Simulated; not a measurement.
# NEr3In, r2SCAN: a self-consistent calculation at fixed positions

Program: an electronic-structure code (development build), plane waves with its own PAW datasets. The cell matches entry 1533901 of the Crystallography Open Database, at 1.042 times its volume per atom.

## Input

Lengths are in Å, energies in eV and positions fractional. Keys for the starting density, mixing and convergence are left out.

```yaml
crystal:
  lattice:
    - [4.801978, 0.0, 0.0]
    - [0.0, 4.801978, 0.0]
    - [0.0, 0.0, 4.801978]
  atoms:
    - { symbol: "N", position: [0.5, 0.5, 0.5] }
    - { symbol: Er, position: [0.5, 0.5, 0.0] }
    - { symbol: Er, position: [0.0, 0.5, 0.5] }
    - { symbol: Er, position: [0.5, 0.0, 0.5] }
    - { symbol: In, position: [0.0, 0.0, 0.0] }
kpoints:
  mp_grid: { grid: [4, 4, 4], shift: [0.5, 0.5, 0.5] }
magnetization:
  spin_polarized: false
scf:
  occupations: { method: fermi_dirac }
  lower_state_search: standard
hamiltonian:
  pseudopotentials: { kind: paw }
  xc: r2scan
basis:
  ecutwfc: 500
```

## Result

- Free energy: -42291.9380 eV per cell, -8458.3876 eV per atom (its zero depends on the PAW datasets)
- Energy extrapolated to zero smearing: -42291.3829 eV per cell
- Valence electrons: 84
- k-points at the start of the run: 32 (the crystal's symmetry wasn't imposed)
- Spin: not polarised

Electrons near each atom are the smooth valence density's integral over a sphere (radii in Å: N 1.02, Er 1.40, In 1.40). The spheres may overlap, only waves up to 11 Å⁻¹ are summed, and the values aren't ionic charges.

| Atom | Electrons |
|---|---|
| N 1 | 4.89 |
| Er 2 | 20.03 |
| Er 3 | 20.03 |
| Er 4 | 20.03 |
| In 5 | 11.57 |

Long-wave Fourier components of the smooth valence density, as its integral over the cell times exp(-iG·r), in electrons:

| h k l | d, Å | Re | Im |
|---|---|---|---|
| 0 0 1 | 4.802 | -12.2 | 0.00 |
| 0 1 0 | 4.802 | -12.2 | 0.00 |
| 1 0 0 | 4.802 | -12.2 | 0.00 |
| 0 1 1 | 3.396 | -3.33 | 0.00 |
| 0 1 -1 | 3.396 | -3.34 | 0.00 |
| 1 0 1 | 3.396 | -3.33 | 0.00 |
| 1 0 -1 | 3.396 | -3.34 | 0.00 |
| 1 1 0 | 3.396 | -3.33 | 0.00 |
| 1 -1 0 | 3.396 | -3.34 | 0.00 |
| 1 1 1 | 2.772 | 44.9 | 0.00 |
| 1 1 -1 | 2.772 | 45.0 | 0.00 |
| 1 -1 1 | 2.772 | 45.0 | 0.00 |
| 1 -1 -1 | 2.772 | 45.0 | 0.00 |
| 0 0 2 | 2.401 | 45.7 | 0.00 |

This state isn't known to be the ground state.
